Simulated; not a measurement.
# InSiTe3B, a composed functional: a self-consistent calculation at fixed positions

Program: an electronic-structure code (development build), plane waves with its own PAW datasets. The cell is a crystal's, with a point defect. It was generated, and needn't be a real material.

## Input

Lengths are in Å, energies in eV and positions fractional. Keys for the starting density, mixing and convergence are left out.

```yaml
crystal:
  lattice:
    - [3.539176, 6.191316, -0.02077]
    - [-3.577294, 6.213324, 0.021627]
    - [-0.042752, 0.000499, 7.206502]
  atoms:
    - { symbol: In, position: [0.331423, 0.344396, 0.511295] }
    - { symbol: Si, position: [0.985457, 0.01161, 0.351428] }
    - { symbol: Te, position: [0.023093, 0.657432, 0.235181] }
    - { symbol: Te, position: [0.343355, 0.985434, 0.234054] }
    - { symbol: Te, position: [0.638202, 0.343161, 0.208509] }
    - { symbol: B, position: [0.684917, 0.707003, 0.740105] }
kpoints:
  mp_grid: { grid: [3, 3, 3], shift: [0.0, 0.0, 0.5] }
magnetization:
  spin_polarized: false
scf:
  occupations: { method: fermi_dirac }
  lower_state_search: "off"
hamiltonian:
  pseudopotentials: { kind: paw }
  xc: { exchange: { b88: 0.1, rpw86: 0.9 }, correlation: pbe }
basis:
  ecutwfc: 420
```

## Result

- Free energy: -27527.1638 eV per cell, -4587.8606 eV per atom (its zero depends on the PAW datasets)
- Energy extrapolated to zero smearing: -27527.0404 eV per cell
- Valence electrons: 68
- k-points at the start of the run: 14
- Spin: not polarised

Electrons near each atom are the smooth valence density's integral over a sphere (radii in Å: In 1.40, Si 1.40, Te 1.40, B 1.15). The spheres may overlap, only waves up to 11 Å⁻¹ are summed, and the values aren't ionic charges.

| Atom | Electrons |
|---|---|
| In 1 | 11.30 |
| Si 2 | 3.08 |
| Te 3 | 14.02 |
| Te 4 | 13.97 |
| Te 5 | 13.98 |
| B 6 | 1.79 |

Long-wave Fourier components of the smooth valence density, as its integral over the cell times exp(-iG·r), in electrons:

| h k l | d, Å | Re | Im |
|---|---|---|---|
| 0 0 1 | 7.206 | -7.03 | -41.7 |
| 1 1 0 | 6.202 | -2.58 | 10.5 |
| 0 1 0 | 6.189 | -5.39 | -5.94 |
| 1 0 0 | 6.156 | -6.40 | -10.3 |
| 0 1 1 | 4.719 | 3.29 | 5.06 |
| 1 0 -1 | 4.705 | 5.88 | 10.3 |
| 1 1 1 | 4.701 | 7.68 | -13.0 |
| 1 1 -1 | 4.701 | 3.11 | -4.08 |
| 0 1 -1 | 4.671 | 2.97 | 8.20 |
| 1 0 1 | 4.657 | -1.79 | 9.16 |
| 0 0 2 | 3.603 | -23.8 | -9.27 |
| 1 2 0 | 3.585 | -3.39 | -30.6 |
| 2 1 0 | 3.566 | -4.52 | 26.1 |
| 1 -1 0 | 3.558 | -5.30 | -25.5 |

This state isn't known to be the ground state.
